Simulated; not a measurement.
# Ni10Yb2, PBE: a self-consistent calculation at fixed positions

Program: an electronic-structure code (development build), plane waves with its own PAW datasets. The cell matches entry 1537958 of the Crystallography Open Database, at 1.034 times its volume per atom.

## Input

Lengths are in Å, energies in eV and positions fractional. Keys for the starting density, mixing and convergence are left out.

```yaml
crystal:
  lattice:
    - [4.90172418, 0.0, 4.00673225]
    - [-2.45086209, 4.24502258, 0.0]
    - [4.90172418, 0.0, -4.00673225]
  atoms:
    - { symbol: Ni, position: [0.0, 0.0, 0.5], spin: 2.0 }
    - { symbol: Ni, position: [0.5, 0.0, 0.0], spin: 2.0 }
    - { symbol: Ni, position: [0.0, 0.5, 0.5], spin: 2.0 }
    - { symbol: Ni, position: [0.5, 0.5, 0.0], spin: 2.0 }
    - { symbol: Ni, position: [0.25, 0.5, 0.75], spin: 2.0 }
    - { symbol: Ni, position: [0.75, 0.5, 0.25], spin: 2.0 }
    - { symbol: Yb, position: [0.0, 0.0, 0.0], spin: 1.0 }
    - { symbol: Yb, position: [0.5, 0.0, 0.5], spin: 1.0 }
    - { symbol: Ni, position: [0.16665, 0.6667, 0.16665], spin: 2.0 }
    - { symbol: Ni, position: [0.66665, 0.6667, 0.66665], spin: 2.0 }
    - { symbol: Ni, position: [0.3333, 0.3333, 0.3333], spin: 2.0 }
    - { symbol: Ni, position: [0.8333, 0.3333, 0.8333], spin: 2.0 }
kpoints:
  mp_grid: { grid: [3, 4, 3], shift: [0.5, 0.5, 0.5] }
magnetization:
  spin_polarized: true
scf:
  occupations: { method: fermi_dirac }
hamiltonian:
  pseudopotentials: { kind: paw }
  xc: pbe
basis:
  ecutwfc: 420
```

## Result

- Free energy: -85990.0081 eV per cell, -7165.8340 eV per atom (its zero depends on the PAW datasets)
- Energy extrapolated to zero smearing: -85989.6438 eV per cell
- Valence electrons: 228
- k-points at the start of the run: 12
- Spin: collinear

Electrons near each atom are the smooth valence density's integral over a sphere (radii in Å: Ni 1.38, Yb 1.40). The spheres may overlap, only waves up to 11 Å⁻¹ are summed, and the values aren't ionic charges. The spin moments are the program's own, from other spheres that don't overlap.

| Atom | Electrons | Spin moment, μB |
|---|---|---|
| Ni 1 | 17.85 | 0.40 |
| Ni 2 | 17.85 | 0.40 |
| Ni 3 | 17.86 | 0.40 |
| Ni 4 | 17.86 | 0.40 |
| Ni 5 | 17.86 | 0.41 |
| Ni 6 | 17.86 | 0.41 |
| Yb 7 | 22.08 | 0.30 |
| Yb 8 | 22.08 | 0.30 |
| Ni 9 | 17.86 | 0.34 |
| Ni 10 | 17.86 | 0.34 |
| Ni 11 | 17.86 | 0.34 |
| Ni 12 | 17.86 | 0.34 |

Long-wave Fourier components of the smooth valence density, as its integral over the cell times exp(-iG·r), in electrons:

| h k l | d, Å | Re | Im |
|---|---|---|---|
| 0 1 0 | 4.245 | -23.3 | 0.00 |
| 1 0 1 | 4.245 | -23.3 | -0.01 |
| 1 -1 1 | 4.245 | -23.3 | -0.01 |
| 1 0 -1 | 4.007 | 7.52 | 0.00 |
| 1 1 -1 | 2.914 | 32.2 | 0.00 |
| 1 -1 -1 | 2.914 | 32.2 | 0.00 |
| 0 0 2 | 2.914 | 32.2 | -0.01 |
| 0 1 -2 | 2.914 | 32.2 | 0.01 |
| 2 0 0 | 2.914 | 32.2 | -0.01 |
| 2 -1 0 | 2.914 | 32.2 | -0.01 |
| 1 1 1 | 2.451 | 52.7 | 0.02 |
| 1 -2 1 | 2.451 | 52.7 | 0.02 |
| 2 -1 2 | 2.451 | 52.7 | 0.03 |
| 0 2 0 | 2.123 | 68.9 | 0.00 |

This state isn't known to be the ground state.
